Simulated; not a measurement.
# Bi2O4ISm, r2SCAN: a self-consistent calculation at fixed positions

Program: an electronic-structure code (development build), plane waves with its own PAW datasets. The cell is strained, with displaced atoms. It was generated, and needn't be a real material.

## Input

Lengths are in Å, energies in eV and positions fractional. Keys for the starting density, mixing and convergence are left out.

```yaml
crystal:
  lattice:
    - [3.838021, 0.005345, 0.060348]
    - [0.005345, 3.962066, 0.066965]
    - [0.147043, 0.163167, 9.417742]
  atoms:
    - { symbol: Bi, position: [0.521719, 0.457439, 0.750524] }
    - { symbol: Bi, position: [0.496133, 0.510669, 0.26964] }
    - { symbol: O, position: [0.50006, 0.935677, 0.853916] }
    - { symbol: O, position: [0.994035, 0.517139, 0.845019] }
    - { symbol: O, position: [0.537955, 0.991537, 0.146364] }
    - { symbol: O, position: [0.991314, 0.516075, 0.142839] }
    - { symbol: I, position: [0.021901, 0.015708, 0.505095] }
    - { symbol: Sm, position: [0.012439, 0.981317, 0.002249] }
kpoints:
  mp_grid: { grid: [5, 5, 2], shift: [0.5, 0.0, 0.0] }
magnetization:
  spin_polarized: false
scf:
  occupations: { method: fermi_dirac }
  lower_state_search: standard
hamiltonian:
  pseudopotentials: { kind: paw }
  xc: r2scan
basis:
  ecutwfc: 500
```

## Result

- Free energy: -42882.2015 eV per cell, -5360.2752 eV per atom (its zero depends on the PAW datasets)
- Energy extrapolated to zero smearing: -42882.0692 eV per cell
- Valence electrons: 87
- k-points at the start of the run: 26
- Spin: not polarised

Electrons near each atom are the smooth valence density's integral over a sphere (radii in Å: Bi 1.40, O 0.95, I 1.40, Sm 1.40). The spheres may overlap, only waves up to 11 Å⁻¹ are summed, and the values aren't ionic charges.

| Atom | Electrons |
|---|---|
| Bi 1 | 12.88 |
| Bi 2 | 12.67 |
| O 3 | 5.76 |
| O 4 | 5.78 |
| O 5 | 5.73 |
| O 6 | 5.73 |
| I 7 | 15.16 |
| Sm 8 | 13.79 |

Long-wave Fourier components of the smooth valence density, as its integral over the cell times exp(-iG·r), in electrons:

| h k l | d, Å | Re | Im |
|---|---|---|---|
| 0 0 1 | 9.410 | 11.2 | 0.68 |
| 0 0 2 | 4.705 | -2.36 | 1.28 |
| 0 1 0 | 3.960 | 3.35 | 1.47 |
| 1 0 0 | 3.837 | 3.51 | 0.25 |
| 0 1 1 | 3.696 | 1.37 | 4.22 |
| 0 1 -1 | 3.606 | -2.06 | 4.38 |
| 1 0 1 | 3.592 | -0.70 | 2.18 |
| 1 0 -1 | 3.514 | 0.14 | 1.49 |
| 0 0 3 | 3.137 | -15.9 | -0.98 |
| 0 1 2 | 3.082 | 33.4 | -2.20 |
| 1 0 2 | 3.020 | 35.0 | -6.50 |
| 0 1 -2 | 2.980 | 35.6 | 3.72 |
| 1 0 -2 | 2.929 | 31.9 | -0.19 |
| 1 1 0 | 2.758 | 14.5 | -1.62 |

This state isn't known to be the ground state.
